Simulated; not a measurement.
# OSe2C2H6, a composed functional: a self-consistent calculation at fixed positions

Program: an electronic-structure code (development build), plane waves with its own PAW datasets. The system is an isolated atom, molecule or cluster in a periodic box.

## Input

Lengths are in Å, energies in eV and positions fractional. Keys for the starting density, mixing and convergence are left out.

```yaml
crystal:
  lattice:
    - [15.791164, 0.0, 0.0]
    - [0.0, 14.507831, 0.0]
    - [0.0, 0.0, 14.098218]
  atoms:
    - { symbol: O, position: [0.39119332, 0.603075204, 0.564157039] }
    - { symbol: Se, position: [0.388576259, 0.482106175, 0.509280443] }
    - { symbol: C, position: [0.502365508, 0.444256823, 0.554533401] }
    - { symbol: Se, position: [0.583121422, 0.457918183, 0.447556376] }
    - { symbol: C, position: [0.590165761, 0.594320643, 0.453648313] }
    - { symbol: H, position: [0.345995833, 0.604555195, 0.609956289] }
    - { symbol: H, position: [0.521383085, 0.484672069, 0.612456201] }
    - { symbol: H, position: [0.501484861, 0.376601905, 0.574851725] }
    - { symbol: H, position: [0.654004167, 0.614619314, 0.466796364] }
    - { symbol: H, position: [0.571465779, 0.623398095, 0.387543799] }
    - { symbol: H, position: [0.548113236, 0.620037182, 0.510135453] }
kpoints:
  mp_grid: { grid: [1, 1, 1], shift: [0, 0, 0] }
magnetization:
  spin_polarized: false
scf:
  occupations: { method: gaussian, width: 0.1438 }
hamiltonian:
  pseudopotentials: { kind: paw }
  xc:
    exchange: pbe
    correlation: pbe
    exx: { coeff: 0.183, omega: 0.293 }
basis:
  ecutwfc: 420
```

## Result

- Free energy: -12103.2692 eV per cell, -1100.2972 eV per atom (its zero depends on the PAW datasets)
- Valence electrons: 52
- k-points at the start of the run: 1
- Spin: not polarised

Electrons near each atom are the smooth valence density's integral over a sphere (radii in Å: O 0.95, Se 1.40, C 1.06, H 0.66). The spheres may overlap, only waves up to 11 Å⁻¹ are summed, and the values aren't ionic charges.

| Atom | Electrons |
|---|---|
| O 1 | 5.78 |
| Se 2 | 15.15 |
| C 3 | 4.35 |
| Se 4 | 15.23 |
| C 5 | 4.46 |
| H 6 | 1.07 |
| H 7 | 0.92 |
| H 8 | 0.96 |
| H 9 | 0.91 |
| H 10 | 0.91 |
| H 11 | 0.85 |

Long-wave Fourier components of the smooth valence density, as its integral over the cell times exp(-iG·r), in electrons:

| h k l | d, Å | Re | Im |
|---|---|---|---|
| 1 0 0 | 15.791 | -42.4 | -2.99 |
| 0 1 0 | 14.508 | -47.0 | 0.36 |
| 0 0 1 | 14.098 | -48.4 | -0.82 |
| 1 1 0 | 10.684 | 39.8 | 3.35 |
| 1 -1 0 | 10.684 | 36.8 | 2.62 |
| 1 0 1 | 10.517 | 45.2 | 3.92 |
| 1 0 -1 | 10.517 | 33.5 | 2.32 |
| 0 1 1 | 10.111 | 42.8 | 0.90 |
| 0 1 -1 | 10.111 | 44.8 | -1.14 |
| 1 1 1 | 8.515 | -41.4 | -3.55 |
| 1 1 -1 | 8.515 | -32.5 | -3.68 |
| 1 -1 1 | 8.515 | -40.1 | -4.59 |
| 1 -1 -1 | 8.515 | -28.7 | -0.71 |
| 2 0 0 | 7.896 | 19.0 | 2.47 |

This state isn't known to be the ground state.
